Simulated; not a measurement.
# NaHg4P3As, a composed functional: a self-consistent calculation at fixed positions

Program: an electronic-structure code (development build), plane waves with its own PAW datasets. The cell is a crystal's, with a point defect. It was generated, and needn't be a real material.

## Input

Lengths are in Å, energies in eV and positions fractional. Keys for the starting density, mixing and convergence are left out.

```yaml
crystal:
  lattice:
    - [4.344331, -0.003719, -0.013802]
    - [-2.175386, 3.774969, 0.001478]
    - [-2.210628, 1.242599, 11.747809]
  atoms:
    - { symbol: Na, position: [0.51933, 0.484806, 0.492755] }
    - { symbol: Hg, position: [0.095365, 0.879906, 0.255801] }
    - { symbol: Hg, position: [0.893579, 0.127334, 0.731855] }
    - { symbol: Hg, position: [0.262357, 0.628893, 0.919121] }
    - { symbol: Hg, position: [0.64573, 0.253972, 0.086937] }
    - { symbol: P, position: [0.237744, 0.766393, 0.686515] }
    - { symbol: P, position: [0.756735, 0.235886, 0.314796] }
    - { symbol: P, position: [0.995483, 0.004705, 0.996166] }
    - { symbol: As, position: [0.557734, 0.69503, 0.166749] }
kpoints:
  mp_grid: { grid: [3, 3, 1], shift: [0, 0, 0] }
magnetization:
  spin_polarized: false
scf:
  occupations: { method: cold, width: 0.1279 }
hamiltonian:
  pseudopotentials: { kind: paw }
  xc: { preset: r2scan0, exx: 0.05 }
total_charge: -1
basis:
  ecutwfc: 500
```

## Result

The hybrid ran on the mesh above. Its free energy and density were then corrected to a 5×5×2 mesh, by adding the change that an r2SCAN run showed between the two meshes.

- Free energy: -63921.1878 eV per cell, -7102.3542 eV per atom (its zero depends on the PAW datasets)
- Valence electrons: 120
- k-points at the start of the run: 5
- Spin: not polarised

Electrons near each atom are the smooth valence density's integral over a sphere (radii in Å: Na 1.40, Hg 1.40, P 1.39, As 1.40). The spheres may overlap, only waves up to 11 Å⁻¹ are summed, and the values aren't ionic charges.

| Atom | Electrons |
|---|---|
| Na 1 | 8.17 |
| Hg 2 | 19.13 |
| Hg 3 | 18.74 |
| Hg 4 | 18.79 |
| Hg 5 | 19.08 |
| P 6 | 4.57 |
| P 7 | 4.63 |
| P 8 | 4.67 |
| As 9 | 14.82 |

Long-wave Fourier components of the smooth valence density, as its integral over the cell times exp(-iG·r), in electrons:

| h k l | d, Å | Re | Im |
|---|---|---|---|
| 0 0 1 | 11.742 | 30.0 | -13.6 |
| 0 0 2 | 5.871 | -17.4 | -13.8 |
| 0 0 3 | 3.914 | -4.45 | -0.01 |
| 0 1 0 | 3.753 | 2.53 | 5.48 |
| 1 -1 -1 | 3.748 | 13.4 | 13.8 |
| 1 0 0 | 3.738 | -1.32 | 2.79 |
| 0 1 1 | 3.687 | 8.93 | 2.16 |
| 1 0 -1 | 3.684 | -10.2 | -15.3 |
| 1 -1 0 | 3.681 | -4.56 | 9.02 |
| 0 1 -1 | 3.472 | -14.8 | 4.85 |
| 1 -1 -2 | 3.469 | 0.10 | -0.07 |
| 1 0 1 | 3.451 | -2.00 | 10.3 |
| 1 0 -2 | 3.328 | -49.1 | -16.6 |
| 0 1 2 | 3.322 | -38.3 | -13.1 |

This state isn't known to be the ground state.
